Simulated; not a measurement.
# Hg2Cs4Se4, PBE0: a self-consistent calculation at fixed positions

Program: an electronic-structure code (development build), plane waves with its own PAW datasets. The cell matches entry 4349600 of the Crystallography Open Database, at 0.986 times its volume per atom.

## Input

Lengths are in Å, energies in eV and positions fractional. Keys for the starting density, mixing and convergence are left out.

```yaml
crystal:
  lattice:
    - [8.146408, 0.0, 0.0]
    - [0.0, 10.281619, 0.0]
    - [0.0, 0.0, 4.689044]
  atoms:
    - { symbol: Hg, position: [0.5, 0.5, 0.0] }
    - { symbol: Hg, position: [0.0, 0.0, 0.0] }
    - { symbol: Cs, position: [0.39222, 0.83311, 0.5] }
    - { symbol: Cs, position: [0.60778, 0.16689, 0.5] }
    - { symbol: Cs, position: [0.89222, 0.66689, 0.5] }
    - { symbol: Cs, position: [0.10778, 0.33311, 0.5] }
    - { symbol: Se, position: [0.23025, 0.59445, 0.0] }
    - { symbol: Se, position: [0.76975, 0.40555, 0.0] }
    - { symbol: Se, position: [0.73025, 0.90555, 0.0] }
    - { symbol: Se, position: [0.26975, 0.09445, 0.0] }
kpoints:
  mp_grid: { grid: [2, 1, 3], shift: [0, 0, 0] }
magnetization:
  spin_polarized: false
scf:
  occupations: { method: fermi_dirac, width: 0.1204 }
hamiltonian:
  pseudopotentials: { kind: paw }
  xc: pbe0
basis:
  ecutwfc: 420
```

## Result

The hybrid ran on the mesh above. Its free energy and density were then corrected to a 3×2×4 mesh, by adding the change that a PBE run showed between the two meshes.

- Free energy: -72217.9314 eV per cell, -7221.7931 eV per atom (its zero depends on the PAW datasets)
- Valence electrons: 140
- k-points at the start of the run: 4
- Spin: not polarised

Electrons near each atom are the smooth valence density's integral over a sphere (radii in Å: Hg 1.40, Cs 1.40, Se 1.40). The spheres may overlap, only waves up to 11 Å⁻¹ are summed, and the values aren't ionic charges.

| Atom | Electrons |
|---|---|
| Hg 1 | 18.71 |
| Hg 2 | 18.71 |
| Cs 3 | 6.71 |
| Cs 4 | 6.71 |
| Cs 5 | 6.71 |
| Cs 6 | 6.71 |
| Se 7 | 15.08 |
| Se 8 | 15.08 |
| Se 9 | 15.08 |
| Se 10 | 15.08 |

Long-wave Fourier components of the smooth valence density, as its integral over the cell times exp(-iG·r), in electrons:

| h k l | d, Å | Re | Im |
|---|---|---|---|
| 1 1 0 | 6.385 | 18.8 | 0.00 |
| 1 -1 0 | 6.385 | 18.8 | 0.00 |
| 0 2 0 | 5.141 | 42.7 | 0.00 |
| 0 0 1 | 4.689 | 64.9 | 0.00 |
| 1 2 0 | 4.348 | -37.9 | 0.00 |
| 1 -2 0 | 4.348 | 37.9 | 0.00 |
| 2 0 0 | 4.073 | -16.1 | 0.00 |
| 2 1 0 | 3.787 | -8.27 | 0.00 |
| 2 -1 0 | 3.787 | 8.27 | 0.00 |
| 1 1 1 | 3.779 | 31.0 | 0.00 |
| 1 1 -1 | 3.779 | 31.0 | 0.00 |
| 1 -1 1 | 3.779 | 31.0 | 0.00 |
| 1 -1 -1 | 3.779 | 31.0 | 0.00 |
| 0 2 1 | 3.464 | 53.3 | 0.00 |

This state isn't known to be the ground state.
